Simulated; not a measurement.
# AuO2Fe, PBE: a self-consistent calculation at fixed positions

Program: an electronic-structure code (development build), plane waves with its own PAW datasets. The cell is a known structure type with other elements put in, at an estimated volume. It was generated, and needn't be a real material.

## Input

Lengths are in Å, energies in eV and positions fractional. Keys for the starting density, mixing and convergence are left out.

```yaml
crystal:
  lattice:
    - [3.047026, 0.0, 0.0]
    - [-1.523513, 2.638804, 0.0]
    - [-1.523513, 0.879598, 6.212831]
  atoms:
    - { symbol: Au, position: [0.0, 0.0, 0.0] }
    - { symbol: O, position: [0.1112, 0.8888, 0.3336] }
    - { symbol: O, position: [0.8888, 0.1112, 0.6664] }
    - { symbol: Fe, position: [0.5, 0.5, 0.5] }
kpoints:
  mp_grid: { grid: [7, 7, 3], shift: [0.0, 0.0, 0.0] }
magnetization:
  spin_polarized: false
scf:
  occupations: { method: fermi_dirac, width: 0.0119 }
  lower_state_search: "off"
hamiltonian:
  pseudopotentials: { kind: paw }
  xc: pbe
basis:
  ecutwfc: 420
```

## Result

- Free energy: -18762.2370 eV per cell, -4690.5593 eV per atom (its zero depends on the PAW datasets)
- Energy extrapolated to zero smearing: -18762.2343 eV per cell
- Valence electrons: 47
- k-points at the start of the run: 44
- Spin: not polarised

Electrons near each atom are the smooth valence density's integral over a sphere (radii in Å: Au 1.40, O 0.95, Fe 1.40). The spheres may overlap, only waves up to 11 Å⁻¹ are summed, and the values aren't ionic charges.

| Atom | Electrons |
|---|---|
| Au 1 | 17.84 |
| O 2 | 5.62 |
| O 3 | 5.62 |
| Fe 4 | 15.98 |

Long-wave Fourier components of the smooth valence density, as its integral over the cell times exp(-iG·r), in electrons:

| h k l | d, Å | Re | Im |
|---|---|---|---|
| 0 0 1 | 6.213 | -3.37 | 0.00 |
| 0 0 2 | 3.106 | 19.2 | 0.00 |
| 0 1 0 | 2.613 | 5.76 | 0.00 |
| 1 0 0 | 2.613 | 5.76 | 0.00 |
| 1 -1 -1 | 2.613 | 5.76 | 0.00 |
| 0 1 1 | 2.539 | 21.4 | 0.00 |
| 1 0 -1 | 2.539 | 21.4 | 0.00 |
| 1 -1 0 | 2.539 | 21.4 | 0.00 |
| 0 1 -1 | 2.296 | 11.6 | 0.00 |
| 1 0 1 | 2.296 | 11.6 | 0.00 |
| 1 -1 -2 | 2.296 | 11.6 | 0.00 |
| 0 1 2 | 2.154 | -7.14 | 0.00 |
| 1 -1 1 | 2.154 | -7.14 | 0.00 |
| 1 0 -2 | 2.154 | -7.14 | 0.00 |

This state isn't known to be the ground state.
